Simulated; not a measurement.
# Ca4B4, r2SCAN: a self-consistent calculation at fixed positions

Program: an electronic-structure code (development build), plane waves with its own PAW datasets. The cell is a known structure type with other elements put in, at an estimated volume, with no exact symmetry. It was generated, and needn't be a real material.

## Input

Lengths are in Å, energies in eV and positions fractional. Keys for the starting density, mixing and convergence are left out.

```yaml
crystal:
  lattice:
    - [3.9816327, -0.03841293, -0.02876408]
    - [2.04812194, -6.00535781, -0.04020755]
    - [0.04291252, -0.02582551, -5.97951926]
  atoms:
    - { symbol: Ca, position: [0.44924, 0.104606, 0.7562] }
    - { symbol: Ca, position: [0.55457, 0.887981, 0.254495] }
    - { symbol: B, position: [0.09818, 0.812697, 0.937281] }
    - { symbol: B, position: [0.904826, 0.19609, 0.444625] }
    - { symbol: B, position: [0.902567, 0.190362, 0.05797] }
    - { symbol: B, position: [0.09311, 0.801926, 0.558212] }
    - { symbol: Ca, position: [0.729237, 0.548475, 0.747009] }
    - { symbol: Ca, position: [0.28861, 0.453518, 0.244733] }
kpoints:
  mp_grid: { grid: [5, 3, 3], shift: [0.5, 0.0, 0.5] }
magnetization:
  spin_polarized: false
scf:
  occupations: { method: fermi_dirac }
  lower_state_search: "off"
hamiltonian:
  pseudopotentials: { kind: paw }
  xc: r2scan
basis:
  ecutwfc: 500
```

## Result

- Free energy: -7908.9008 eV per cell, -988.6126 eV per atom (its zero depends on the PAW datasets)
- Energy extrapolated to zero smearing: -7908.7822 eV per cell
- Valence electrons: 52
- k-points at the start of the run: 23
- Spin: not polarised

Electrons near each atom are the smooth valence density's integral over a sphere (radii in Å: Ca 1.40, B 1.15). The spheres may overlap, only waves up to 11 Å⁻¹ are summed, and the values aren't ionic charges.

| Atom | Electrons |
|---|---|
| Ca 1 | 8.57 |
| Ca 2 | 8.56 |
| B 3 | 2.41 |
| B 4 | 2.38 |
| B 5 | 2.41 |
| B 6 | 2.42 |
| Ca 7 | 8.55 |
| Ca 8 | 8.55 |

Long-wave Fourier components of the smooth valence density, as its integral over the cell times exp(-iG·r), in electrons:

| h k l | d, Å | Re | Im |
|---|---|---|---|
| 0 1 0 | 5.985 | 0.65 | 0.40 |
| 0 0 1 | 5.979 | 0.16 | 0.12 |
| 0 1 1 | 4.248 | 2.09 | -0.18 |
| 0 1 -1 | 4.212 | -1.77 | -0.72 |
| 1 1 0 | 3.799 | -7.76 | -0.03 |
| 1 0 0 | 3.756 | -8.79 | 0.31 |
| 1 1 1 | 3.231 | 6.72 | -0.36 |
| 1 0 1 | 3.196 | -6.87 | 0.23 |
| 1 1 -1 | 3.183 | -6.54 | 1.08 |
| 1 0 -1 | 3.165 | 6.51 | -1.09 |
| 0 2 0 | 2.993 | 7.21 | 0.02 |
| 0 0 2 | 2.989 | -18.1 | 0.19 |
| 1 2 0 | 2.845 | -2.76 | -0.49 |
| 1 -1 0 | 2.792 | -2.12 | -0.08 |

This state isn't known to be the ground state.
